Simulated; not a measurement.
# Cu2Se4, PBE with on-site exact exchange: a self-consistent calculation at fixed positions

Program: an electronic-structure code (development build), plane waves with its own PAW datasets. The cell is a known structure type with other elements put in, at an estimated volume. It was generated, and needn't be a real material.

## Input

Lengths are in Å, energies in eV and positions fractional. Keys for the starting density, mixing and convergence are left out.

```yaml
crystal:
  lattice:
    - [0.0, 6.10185105, 0.0]
    - [-1.76145492, 3.05092552, 5.41520284]
    - [1.76145492, 3.05092552, 5.41520284]
  atoms:
    - { symbol: Cu, position: [0.0, 0.0, 0.0], spin: 1.0 }
    - { symbol: Cu, position: [0.5, 0.5, 0.5], spin: -1.0 }
    - { symbol: Se, position: [0.4649, 0.8685, 0.8684] }
    - { symbol: Se, position: [0.9649, 0.3685, 0.3684] }
    - { symbol: Se, position: [0.0351, 0.6315, 0.6316] }
    - { symbol: Se, position: [0.5351, 0.1315, 0.1316] }
kpoints:
  mp_grid: { grid: [4, 5, 5], shift: [0.5, 0.5, 0.5] }
magnetization:
  spin_polarized: true
scf:
  occupations: { method: methfessel_paxton, width: 0.0111 }
hamiltonian:
  pseudopotentials: { kind: paw }
  xc: pbe
  hubbard:
    projectors: all-electron-ortho-atomic
    sites: [{ species: Cu, l: d, exx: { coeff: 0.18 } }]
basis:
  ecutwfc: 420
```

## Result

- Free energy: -35108.8402 eV per cell, -5851.4734 eV per atom (its zero depends on the PAW datasets)
- Energy extrapolated to zero smearing: -35108.8402 eV per cell
- Valence electrons: 102
- k-points at the start of the run: 50
- Spin: collinear
- Total spin moment of the cell: about -0.1 μB

Electrons near each atom are the smooth valence density's integral over a sphere (radii in Å: Cu 1.40, Se 1.40). The spheres may overlap, only waves up to 11 Å⁻¹ are summed, and the values aren't ionic charges. The spin moments are the program's own, from other spheres that don't overlap.

| Atom | Electrons | Spin moment, μB |
|---|---|---|
| Cu 1 | 18.74 | -0.01 |
| Cu 2 | 18.74 | -0.02 |
| Se 3 | 14.88 | -0.01 |
| Se 4 | 14.88 | -0.01 |
| Se 5 | 14.88 | -0.01 |
| Se 6 | 14.88 | -0.01 |

Long-wave Fourier components of the smooth valence density, as the integral over the cell of the density times exp(-iG·r), in electrons:

| h k l | d, Å | Re | Im |
|---|---|---|---|
| 0 1 1 | 5.415 | 30.0 | 0.00 |
| 1 0 1 | 3.051 | 7.41 | 0.00 |
| 1 1 0 | 3.051 | 7.39 | 0.00 |
| 2 1 1 | 3.051 | 7.39 | 0.00 |
| 0 2 2 | 2.708 | -12.2 | 0.00 |
| 1 0 -1 | 2.658 | -5.38 | 0.00 |
| 1 -1 0 | 2.658 | -5.39 | 0.00 |
| 1 1 2 | 2.658 | 63.3 | 0.00 |
| 1 2 1 | 2.658 | 63.3 | 0.00 |
| 2 0 0 | 2.658 | 63.3 | 0.00 |
| 2 2 2 | 2.658 | -5.39 | 0.00 |
| 1 -2 -1 | 2.025 | 42.9 | 0.00 |
| 1 -1 -2 | 2.025 | 42.9 | 0.00 |
| 1 2 3 | 2.025 | 33.9 | 0.00 |

This state isn't known to be the ground state.
